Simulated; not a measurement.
# Te2Cu3O6Br2, PBE: a self-consistent calculation at fixed positions

Program: an electronic-structure code (development build), plane waves with its own PAW datasets. The cell is strained, with displaced atoms. It was generated, and needn't be a real material.

## Input

Lengths are in Å, energies in eV and positions fractional. Keys for the starting density, mixing and convergence are left out.

```yaml
crystal:
  lattice:
    - [-8.363713, 0.075729, -0.1306]
    - [-1.320552, -3.121127, 4.439547]
    - [-1.378533, 3.257138, 4.51741]
  atoms:
    - { symbol: Te, position: [0.76053, 0.662602, 0.665708] }
    - { symbol: Te, position: [0.24066, 0.344378, 0.329099] }
    - { symbol: Cu, position: [0.635944, 0.083234, 0.085744] }
    - { symbol: Cu, position: [0.361226, 0.903305, 0.915648] }
    - { symbol: O, position: [0.630124, 0.396831, 0.776286] }
    - { symbol: O, position: [0.365717, 0.214784, 0.618829] }
    - { symbol: O, position: [0.366478, 0.608219, 0.227888] }
    - { symbol: O, position: [0.633902, 0.785335, 0.380748] }
    - { symbol: Cu, position: [0.497523, 0.510468, 0.495966] }
    - { symbol: O, position: [0.36764, 0.139533, 0.14089] }
    - { symbol: O, position: [0.630222, 0.861889, 0.863247] }
    - { symbol: Br, position: [0.860081, 0.214361, 0.209082] }
    - { symbol: Br, position: [0.138716, 0.786917, 0.793671] }
kpoints:
  mp_grid: { grid: [3, 4, 4], shift: [0.0, 0.0, 0.5] }
magnetization:
  spin_polarized: false
scf:
  occupations: { method: fermi_dirac }
  lower_state_search: "off"
hamiltonian:
  pseudopotentials: { kind: paw }
  xc: pbe
basis:
  ecutwfc: 420
```

## Result

- Free energy: -42800.1889 eV per cell, -3292.3222 eV per atom (its zero depends on the PAW datasets)
- Energy extrapolated to zero smearing: -42800.1136 eV per cell
- Valence electrons: 139
- k-points at the start of the run: 24
- Spin: not polarised

Electrons near each atom are the smooth valence density's integral over a sphere (radii in Å: Te 1.40, Cu 1.40, O 0.95, Br 1.40). The spheres may overlap, only waves up to 11 Å⁻¹ are summed, and the values aren't ionic charges.

| Atom | Electrons |
|---|---|
| Te 1 | 14.59 |
| Te 2 | 14.69 |
| Cu 3 | 18.75 |
| Cu 4 | 18.72 |
| O 5 | 5.74 |
| O 6 | 5.66 |
| O 7 | 5.79 |
| O 8 | 5.69 |
| Cu 9 | 18.87 |
| O 10 | 5.70 |
| O 11 | 5.69 |
| Br 12 | 6.03 |
| Br 13 | 6.04 |

Long-wave Fourier components of the smooth valence density, as its integral over the cell times exp(-iG·r), in electrons:

| h k l | d, Å | Re | Im |
|---|---|---|---|
| 1 0 0 | 8.045 | -55.3 | -0.62 |
| 0 0 1 | 5.264 | 3.30 | -0.91 |
| 0 1 0 | 5.142 | 1.31 | 2.70 |
| 1 0 1 | 4.790 | -11.0 | 0.44 |
| 1 1 0 | 4.656 | -10.1 | -0.62 |
| 0 1 1 | 4.498 | 20.6 | -0.04 |
| 1 1 1 | 4.482 | 14.7 | 0.84 |
| 1 0 -1 | 4.100 | 7.23 | -0.82 |
| 1 -1 0 | 4.068 | 6.41 | 2.66 |
| 2 0 0 | 4.023 | -15.7 | 0.53 |
| 1 -1 -1 | 3.536 | -81.6 | -0.32 |
| 2 1 1 | 3.513 | -5.30 | -1.95 |
| 2 0 1 | 3.493 | -9.95 | -1.01 |
| 2 1 0 | 3.423 | -9.45 | -0.84 |

This state isn't known to be the ground state.
